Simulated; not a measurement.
# V2F6Br, PBE: a self-consistent calculation at fixed positions

Program: an electronic-structure code (development build), plane waves with its own PAW datasets. The cell is a crystal's, with a point defect. It was generated, and needn't be a real material.

## Input

Lengths are in Å, energies in eV and positions fractional. Keys for the starting density, mixing and convergence are left out.

```yaml
crystal:
  lattice:
    - [5.908627, 0.040823, -0.038106]
    - [-2.918959, 4.953351, 0.140613]
    - [-2.975557, 1.759166, 5.014127]
  atoms:
    - { symbol: V, position: [0.995466, 0.000135, 0.996598], spin: -2.0 }
    - { symbol: V, position: [0.499281, 0.50653, 0.499839], spin: -2.0 }
    - { symbol: F, position: [0.655287, 0.748581, 0.758385] }
    - { symbol: F, position: [0.252656, 0.151111, 0.746082] }
    - { symbol: F, position: [0.852845, 0.348243, 0.753056] }
    - { symbol: F, position: [0.350927, 0.255761, 0.246045] }
    - { symbol: F, position: [0.751225, 0.848809, 0.251131] }
    - { symbol: F, position: [0.146388, 0.647575, 0.245172] }
    - { symbol: Br, position: [0.157539, 0.721109, 0.761465] }
kpoints:
  mp_grid: { grid: [4, 4, 4], shift: [0.0, 0.0, 0.0] }
magnetization:
  spin_polarized: true
scf:
  occupations: { method: fermi_dirac }
  lower_state_search: "off"
hamiltonian:
  pseudopotentials: { kind: paw }
  xc: pbe
total_charge: -1
basis:
  ecutwfc: 420
```

## Result

- Free energy: -13454.3686 eV per cell, -1494.9298 eV per atom (its zero depends on the PAW datasets)
- Valence electrons: 76
- Spin: collinear
- Total spin moment of the cell: about -6.0 μB

Electrons near each atom are the smooth valence density's integral over a sphere (radii in Å: V 1.40, F 0.96, Br 1.40). The spheres may overlap, only waves up to 11 Å⁻¹ are summed, and the values aren't ionic charges. The spin moments are the program's own, from other spheres that don't overlap.

| Atom | Electrons | Spin moment, μB |
|---|---|---|
| V 1 | 11.85 | -2.06 |
| V 2 | 11.81 | -2.11 |
| F 3 | 6.69 | 0.00 |
| F 4 | 6.69 | -0.06 |
| F 5 | 6.73 | -0.09 |
| F 6 | 6.67 | 0.00 |
| F 7 | 6.69 | -0.01 |
| F 8 | 6.70 | -0.01 |
| Br 9 | 6.17 | -0.24 |

Long-wave Fourier components of the smooth valence density, as its integral over the cell times exp(-iG·r), in electrons:

| h k l | d, Å | Re | Im |
|---|---|---|---|
| 0 0 1 | 4.950 | 0.97 | 5.01 |
| 1 0 0 | 4.853 | 2.93 | -3.76 |
| 1 -1 -1 | 4.832 | -2.36 | 4.18 |
| 0 1 0 | 4.644 | -1.22 | 5.26 |
| 0 1 1 | 4.226 | 22.6 | -0.04 |
| 1 0 -1 | 4.184 | 23.7 | -2.32 |
| 1 -1 0 | 4.104 | 23.6 | -0.95 |
| 1 -1 -2 | 3.044 | 12.6 | 1.51 |
| 1 0 1 | 3.023 | 12.2 | 2.01 |
| 2 -1 -1 | 2.954 | 3.79 | 3.27 |
| 1 1 0 | 2.907 | 3.91 | 2.47 |
| 0 1 -1 | 2.906 | 11.8 | 0.13 |
| 1 -2 -1 | 2.872 | 4.52 | 1.64 |
| 0 1 2 | 2.606 | -0.27 | -1.40 |

This state isn't known to be the ground state.
